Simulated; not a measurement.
# SnOYb3, PBE: a self-consistent calculation at fixed positions

Program: an electronic-structure code (development build), plane waves with its own PAW datasets. The cell matches entry 1535981 of the Crystallography Open Database, at 0.971 times its volume per atom.

## Input

Lengths are in Å, energies in eV and positions fractional. Keys for the starting density, mixing and convergence are left out.

```yaml
crystal:
  lattice:
    - [4.788837, 0.0, 0.0]
    - [0.0, 4.788837, 0.0]
    - [0.0, 0.0, 4.788837]
  atoms:
    - { symbol: Sn, position: [0.0, 0.0, 0.0] }
    - { symbol: O, position: [0.5, 0.5, 0.5] }
    - { symbol: Yb, position: [0.0, 0.5, 0.5] }
    - { symbol: Yb, position: [0.5, 0.0, 0.5] }
    - { symbol: Yb, position: [0.5, 0.5, 0.0] }
kpoints:
  mp_grid: { grid: [4, 4, 4], shift: [0.5, 0.5, 0.5] }
magnetization:
  spin_polarized: false
scf:
  occupations: { method: fermi_dirac }
  lower_state_search: "off"
hamiltonian:
  pseudopotentials: { kind: paw }
  xc: pbe
basis:
  ecutwfc: 420
```

## Result

- Free energy: -47982.0393 eV per cell, -9596.4079 eV per atom (its zero depends on the PAW datasets)
- Energy extrapolated to zero smearing: -47981.9704 eV per cell
- Valence electrons: 92
- k-points at the start of the run: 4
- Spin: not polarised

Electrons near each atom are the smooth valence density's integral over a sphere (radii in Å: Sn 1.40, O 0.95, Yb 1.40). The spheres may overlap, only waves up to 11 Å⁻¹ are summed, and the values aren't ionic charges.

| Atom | Electrons |
|---|---|
| Sn 1 | 12.32 |
| O 2 | 5.68 |
| Yb 3 | 22.14 |
| Yb 4 | 22.14 |
| Yb 5 | 22.14 |

Long-wave Fourier components of the smooth valence density, as its integral over the cell times exp(-iG·r), in electrons:

| h k l | d, Å | Re | Im |
|---|---|---|---|
| 0 0 1 | 4.789 | -14.4 | 0.00 |
| 0 1 0 | 4.789 | -14.4 | 0.00 |
| 1 0 0 | 4.789 | -14.4 | 0.00 |
| 0 1 1 | 3.386 | -3.76 | 0.00 |
| 0 1 -1 | 3.386 | -3.76 | 0.00 |
| 1 0 1 | 3.386 | -3.76 | 0.00 |
| 1 0 -1 | 3.386 | -3.76 | 0.00 |
| 1 1 0 | 3.386 | -3.76 | 0.00 |
| 1 -1 0 | 3.386 | -3.76 | 0.00 |
| 1 1 1 | 2.765 | 50.2 | 0.00 |
| 1 1 -1 | 2.765 | 50.2 | 0.00 |
| 1 -1 1 | 2.765 | 50.2 | 0.00 |
| 1 -1 -1 | 2.765 | 50.2 | 0.00 |
| 0 0 2 | 2.394 | 52.6 | 0.00 |

This state isn't known to be the ground state.
